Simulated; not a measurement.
# C8B8Tb4, PBE: a self-consistent calculation at fixed positions

Program: an electronic-structure code (development build), plane waves with its own PAW datasets. The cell is disordered. It was generated, and needn't be a real material.

## Input

Lengths are in Å, energies in eV and positions fractional. Keys for the starting density, mixing and convergence are left out.

```yaml
crystal:
  lattice:
    - [5.812663, 0.386841, -0.696387]
    - [0.170269, 6.285768, 0.010537]
    - [-0.813728, 0.407437, 6.295255]
  atoms:
    - { symbol: C, position: [0.158057, 0.391394, 0.397521] }
    - { symbol: C, position: [0.823474, 0.342674, 0.897537] }
    - { symbol: C, position: [0.577012, 0.664361, 0.508806] }
    - { symbol: C, position: [0.332421, 0.293404, 0.225875] }
    - { symbol: C, position: [0.289906, 0.019615, 0.239649] }
    - { symbol: C, position: [0.110936, 0.689781, 0.795913] }
    - { symbol: C, position: [0.459284, 0.442489, 0.611944] }
    - { symbol: C, position: [0.324535, 0.704155, 0.265921] }
    - { symbol: B, position: [0.468874, 0.02461, 0.017327] }
    - { symbol: B, position: [0.873907, 0.810263, 0.229049] }
    - { symbol: B, position: [0.137762, 0.258753, 0.96335] }
    - { symbol: B, position: [0.846031, 0.562535, 0.709556] }
    - { symbol: B, position: [0.917165, 0.575991, 0.437616] }
    - { symbol: B, position: [0.197478, 0.887091, 0.998798] }
    - { symbol: B, position: [0.575368, 0.860173, 0.287547] }
    - { symbol: B, position: [0.156253, 0.534132, 0.077462] }
    - { symbol: Tb, position: [0.768633, 0.205821, 0.283767] }
    - { symbol: Tb, position: [0.788702, 0.983605, 0.766862] }
    - { symbol: Tb, position: [0.536213, 0.623038, 0.971217] }
    - { symbol: Tb, position: [0.250094, 0.033309, 0.617422] }
kpoints:
  mp_grid: { grid: [3, 3, 3], shift: [0.5, 0.5, 0.0] }
magnetization:
  spin_polarized: false
scf:
  occupations: { method: fermi_dirac }
  lower_state_search: "off"
hamiltonian:
  pseudopotentials: { kind: paw }
  xc: pbe
basis:
  ecutwfc: 420
```

## Result

- Free energy: -42986.3331 eV per cell, -2149.3167 eV per atom (its zero depends on the PAW datasets)
- Energy extrapolated to zero smearing: -42984.9861 eV per cell
- Valence electrons: 132
- k-points at the start of the run: 14
- Spin: not polarised

Electrons near each atom are the smooth valence density's integral over a sphere (radii in Å: C 1.06, B 1.15, Tb 1.40). The spheres may overlap, only waves up to 11 Å⁻¹ are summed, and the values aren't ionic charges.

| Atom | Electrons |
|---|---|
| C 1 | 3.62 |
| C 2 | 3.67 |
| C 3 | 3.71 |
| C 4 | 3.80 |
| C 5 | 3.83 |
| C 6 | 3.69 |
| C 7 | 3.35 |
| C 8 | 3.69 |
| B 9 | 2.90 |
| B 10 | 2.64 |
| B 11 | 2.77 |
| B 12 | 3.01 |
| B 13 | 2.72 |
| B 14 | 3.07 |
| B 15 | 3.20 |
| B 16 | 2.81 |
| Tb 17 | 17.08 |
| Tb 18 | 17.12 |
| Tb 19 | 17.20 |
| Tb 20 | 17.06 |

Long-wave Fourier components of the smooth valence density, as its integral over the cell times exp(-iG·r), in electrons:

| h k l | d, Å | Re | Im |
|---|---|---|---|
| 0 1 0 | 6.237 | 15.7 | -1.02 |
| 0 0 1 | 6.151 | 4.03 | 5.63 |
| 1 0 0 | 5.660 | -10.1 | 8.07 |
| 1 0 -1 | 4.798 | -10.6 | 4.86 |
| 0 1 1 | 4.584 | -26.3 | 23.6 |
| 1 1 0 | 4.444 | 14.3 | -11.6 |
| 0 1 -1 | 4.200 | 1.19 | -0.35 |
| 1 -1 0 | 3.978 | 4.61 | 10.6 |
| 1 1 -1 | 3.852 | 7.94 | 4.42 |
| 1 -1 -1 | 3.756 | 0.16 | -4.15 |
| 1 0 1 | 3.731 | -7.64 | 11.5 |
| 1 1 1 | 3.396 | 7.48 | -5.36 |
| 0 2 0 | 3.119 | 11.4 | -18.0 |
| 0 0 2 | 3.076 | -13.3 | 2.72 |

This state isn't known to be the ground state.
